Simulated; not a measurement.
# Al4P4Yb2, PBE: a self-consistent calculation at fixed positions

Program: an electronic-structure code (development build), plane waves with its own PAW datasets. The cell is a known structure type with other elements put in, at an estimated volume. It was generated, and needn't be a real material.

## Input

Lengths are in Å, energies in eV and positions fractional. Keys for the starting density, mixing and convergence are left out.

```yaml
crystal:
  lattice:
    - [2.00511749, 3.47296268, 0.0]
    - [-2.00511749, 3.47296268, 0.0]
    - [0.0, 0.0, 13.40521683]
  atoms:
    - { symbol: Al, position: [0.3333, 0.3334, 0.317] }
    - { symbol: Al, position: [0.3333, 0.3334, 0.817] }
    - { symbol: Al, position: [0.6667, 0.6666, 0.183] }
    - { symbol: Al, position: [0.6667, 0.6666, 0.683] }
    - { symbol: P, position: [0.3333, 0.3334, 0.12945] }
    - { symbol: P, position: [0.3333, 0.3334, 0.62945] }
    - { symbol: P, position: [0.6667, 0.6666, 0.37055] }
    - { symbol: P, position: [0.6667, 0.6666, 0.87055] }
    - { symbol: Yb, position: [0.0, 0.0, 0.0] }
    - { symbol: Yb, position: [0.0, 0.0, 0.5] }
kpoints:
  mp_grid: { grid: [5, 5, 2], shift: [0.0, 0.0, 0.5] }
magnetization:
  spin_polarized: false
scf:
  occupations: { method: gaussian, width: 0.245 }
hamiltonian:
  pseudopotentials: { kind: paw }
  xc: pbe
basis:
  ecutwfc: 420
```

## Result

- Free energy: -32768.1054 eV per cell, -3276.8105 eV per atom (its zero depends on the PAW datasets)
- Energy extrapolated to zero smearing: -32768.0257 eV per cell
- Valence electrons: 80
- k-points at the start of the run: 15
- Spin: not polarised

Electrons near each atom are the smooth valence density's integral over a sphere (radii in Å: Al 1.40, P 1.39, Yb 1.40). The spheres may overlap, only waves up to 11 Å⁻¹ are summed, and the values aren't ionic charges.

| Atom | Electrons |
|---|---|
| Al 1 | 2.28 |
| Al 2 | 2.28 |
| Al 3 | 2.28 |
| Al 4 | 2.28 |
| P 5 | 4.76 |
| P 6 | 4.76 |
| P 7 | 4.76 |
| P 8 | 4.76 |
| Yb 9 | 22.13 |
| Yb 10 | 22.13 |

Long-wave Fourier components of the smooth valence density, as its integral over the cell times exp(-iG·r), in electrons:

| h k l | d, Å | Re | Im |
|---|---|---|---|
| 0 0 2 | 6.703 | 37.1 | 0.00 |
| 0 1 0 | 3.473 | 29.2 | 0.00 |
| 1 0 0 | 3.473 | 29.2 | 0.00 |
| 1 1 0 | 3.473 | 29.2 | 0.00 |
| 0 0 4 | 3.351 | 25.8 | 0.00 |
| 0 1 2 | 3.084 | 29.1 | 0.00 |
| 0 1 -2 | 3.084 | 39.5 | 0.00 |
| 1 0 2 | 3.084 | 29.1 | 0.00 |
| 1 0 -2 | 3.084 | 39.5 | 0.00 |
| 1 1 2 | 3.084 | 39.5 | 0.00 |
| 1 1 -2 | 3.084 | 29.1 | 0.00 |
| 0 1 4 | 2.412 | 30.5 | 0.00 |
| 0 1 -4 | 2.412 | 29.9 | 0.00 |
| 1 0 4 | 2.412 | 30.5 | 0.00 |

This state isn't known to be the ground state.
